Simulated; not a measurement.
# I4F4O8, a composed functional: a self-consistent calculation at fixed positions

Program: an electronic-structure code (development build), plane waves with its own PAW datasets. The cell is strained, with displaced atoms. It was generated, and needn't be a real material.

## Input

Lengths are in Å, energies in eV and positions fractional. Keys for the starting density, mixing and convergence are left out.

```yaml
crystal:
  lattice:
    - [5.459413, 0.039855, -0.027778]
    - [0.041503, 5.745591, -0.083407]
    - [-0.039252, -0.113182, 7.706475]
  atoms:
    - { symbol: I, position: [0.202612, 0.619383, 0.180178] }
    - { symbol: I, position: [0.29553, 0.386627, 0.64184] }
    - { symbol: I, position: [0.72521, 0.932718, 0.847272] }
    - { symbol: I, position: [0.794811, 0.122236, 0.335251] }
    - { symbol: F, position: [0.388896, 0.333912, 0.094815] }
    - { symbol: F, position: [0.139313, 0.695615, 0.589478] }
    - { symbol: F, position: [0.917435, 0.182309, 0.913545] }
    - { symbol: F, position: [0.659912, 0.830909, 0.422525] }
    - { symbol: O, position: [0.935752, 0.473073, 0.227985] }
    - { symbol: O, position: [0.573789, 0.55157, 0.750209] }
    - { symbol: O, position: [0.45179, 0.044627, 0.752342] }
    - { symbol: O, position: [0.047275, 0.935026, 0.253297] }
    - { symbol: O, position: [0.118279, 0.666214, 0.970388] }
    - { symbol: O, position: [0.420268, 0.351673, 0.41692] }
    - { symbol: O, position: [0.61148, 0.838359, 0.062496] }
    - { symbol: O, position: [0.892801, 0.153273, 0.559289] }
kpoints:
  mp_grid: { grid: [4, 3, 3], shift: [0.5, 0.5, 0.0] }
magnetization:
  spin_polarized: false
scf:
  occupations: { method: fermi_dirac, width: 0.0734 }
  lower_state_search: "off"
hamiltonian:
  pseudopotentials: { kind: paw }
  xc: { exchange: r2scan, correlation: pbesol }
basis:
  ecutwfc: 500
```

## Result

- Free energy: -37930.9601 eV per cell, -2370.6850 eV per atom (its zero depends on the PAW datasets)
- Energy extrapolated to zero smearing: -37930.9601 eV per cell
- Valence electrons: 144
- k-points at the start of the run: 18
- Spin: not polarised

Electrons near each atom are the smooth valence density's integral over a sphere (radii in Å: I 1.40, F 0.96, O 0.95). The spheres may overlap, only waves up to 11 Å⁻¹ are summed, and the values aren't ionic charges.

| Atom | Electrons |
|---|---|
| I 1 | 16.21 |
| I 2 | 15.17 |
| I 3 | 15.74 |
| I 4 | 15.53 |
| F 5 | 6.73 |
| F 6 | 6.70 |
| F 7 | 6.78 |
| F 8 | 6.73 |
| O 9 | 5.85 |
| O 10 | 5.60 |
| O 11 | 5.80 |
| O 12 | 5.84 |
| O 13 | 5.87 |
| O 14 | 5.69 |
| O 15 | 5.66 |
| O 16 | 5.75 |

Long-wave Fourier components of the smooth valence density, as the integral over the cell of the density times exp(-iG·r), in electrons:

| h k l | d, Å | Re | Im |
|---|---|---|---|
| 0 0 1 | 7.704 | -0.95 | -4.29 |
| 0 1 0 | 5.743 | 1.94 | -1.08 |
| 1 0 0 | 5.459 | 2.56 | 1.95 |
| 0 1 -1 | 4.670 | -1.27 | 8.90 |
| 0 1 1 | 4.542 | 4.82 | 17.9 |
| 1 0 -1 | 4.475 | 2.78 | 16.2 |
| 1 0 1 | 4.433 | 0.94 | -14.0 |
| 1 1 0 | 3.985 | 6.10 | 45.5 |
| 1 -1 0 | 3.929 | -0.41 | 39.4 |
| 0 0 2 | 3.852 | -13.7 | -1.81 |
| 1 1 -1 | 3.580 | -10.0 | 11.0 |
| 1 -1 1 | 3.518 | -9.70 | 13.5 |
| 1 1 1 | 3.501 | -2.99 | -14.0 |
| 1 -1 -1 | 3.482 | -5.24 | -12.9 |

This state isn't known to be the ground state.
